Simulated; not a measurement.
# GeCu2Se4Cd, PBE: a self-consistent calculation at fixed positions

Program: an electronic-structure code (development build), plane waves with its own PAW datasets. The cell is strained, with displaced atoms. It was generated, and needn't be a real material.

## Input

Lengths are in Å, energies in eV and positions fractional. Keys for the starting density, mixing and convergence are left out.

```yaml
crystal:
  lattice:
    - [0.146692, 5.517225, -0.071244]
    - [5.41771, 0.146692, 0.00386]
    - [2.77849, 2.900457, -5.60377]
  atoms:
    - { symbol: Ge, position: [0.532118, 0.513554, 0.975081] }
    - { symbol: Cu, position: [0.285602, 0.768819, 0.509337] }
    - { symbol: Cu, position: [0.757381, 0.279315, 0.494402] }
    - { symbol: Se, position: [0.430071, 0.419395, 0.733915] }
    - { symbol: Se, position: [0.60781, 0.133036, 0.251562] }
    - { symbol: Se, position: [0.874888, 0.861385, 0.762517] }
    - { symbol: Se, position: [0.142507, 0.564538, 0.298419] }
    - { symbol: Cd, position: [0.991792, 0.991673, 0.989522] }
kpoints:
  mp_grid: { grid: [4, 4, 3], shift: [0.0, 0.0, 0.5] }
magnetization:
  spin_polarized: false
scf:
  occupations: { method: fermi_dirac }
  lower_state_search: "off"
hamiltonian:
  pseudopotentials: { kind: paw }
  xc: pbe
basis:
  ecutwfc: 420
```

## Result

- Free energy: -47676.5208 eV per cell, -5959.5651 eV per atom (its zero depends on the PAW datasets)
- Energy extrapolated to zero smearing: -47676.5197 eV per cell
- Valence electrons: 136
- k-points at the start of the run: 26
- Spin: not polarised

Electrons near each atom are the smooth valence density's integral over a sphere (radii in Å: Ge 1.40, Cu 1.40, Se 1.40, Cd 1.40). The spheres may overlap, only waves up to 11 Å⁻¹ are summed, and the values aren't ionic charges.

| Atom | Electrons |
|---|---|
| Ge 1 | 13.42 |
| Cu 2 | 18.91 |
| Cu 3 | 18.91 |
| Se 4 | 15.44 |
| Se 5 | 15.37 |
| Se 6 | 15.47 |
| Se 7 | 15.21 |
| Cd 8 | 18.99 |

Long-wave Fourier components of the smooth valence density, as its integral over the cell times exp(-iG·r), in electrons:

| h k l | d, Å | Re | Im |
|---|---|---|---|
| 0 0 1 | 5.569 | -9.95 | 3.89 |
| 1 0 1 | 4.989 | 3.63 | 6.11 |
| 1 0 0 | 4.890 | -2.45 | 5.37 |
| 0 1 0 | 4.872 | -2.52 | 1.14 |
| 0 1 1 | 4.863 | 1.30 | 0.90 |
| 1 1 1 | 3.969 | -2.86 | 17.1 |
| 1 -1 0 | 3.761 | -4.18 | 0.22 |
| 1 1 2 | 3.257 | 43.3 | -49.7 |
| 1 1 0 | 3.207 | 54.2 | 33.0 |
| 1 -1 1 | 3.145 | 60.7 | 42.7 |
| 1 0 2 | 3.115 | 6.25 | 6.36 |
| 1 -1 -1 | 3.090 | 50.4 | -46.6 |
| 0 1 -1 | 3.065 | 18.2 | 2.03 |
| 0 1 2 | 3.058 | 4.36 | -1.11 |

This state isn't known to be the ground state.
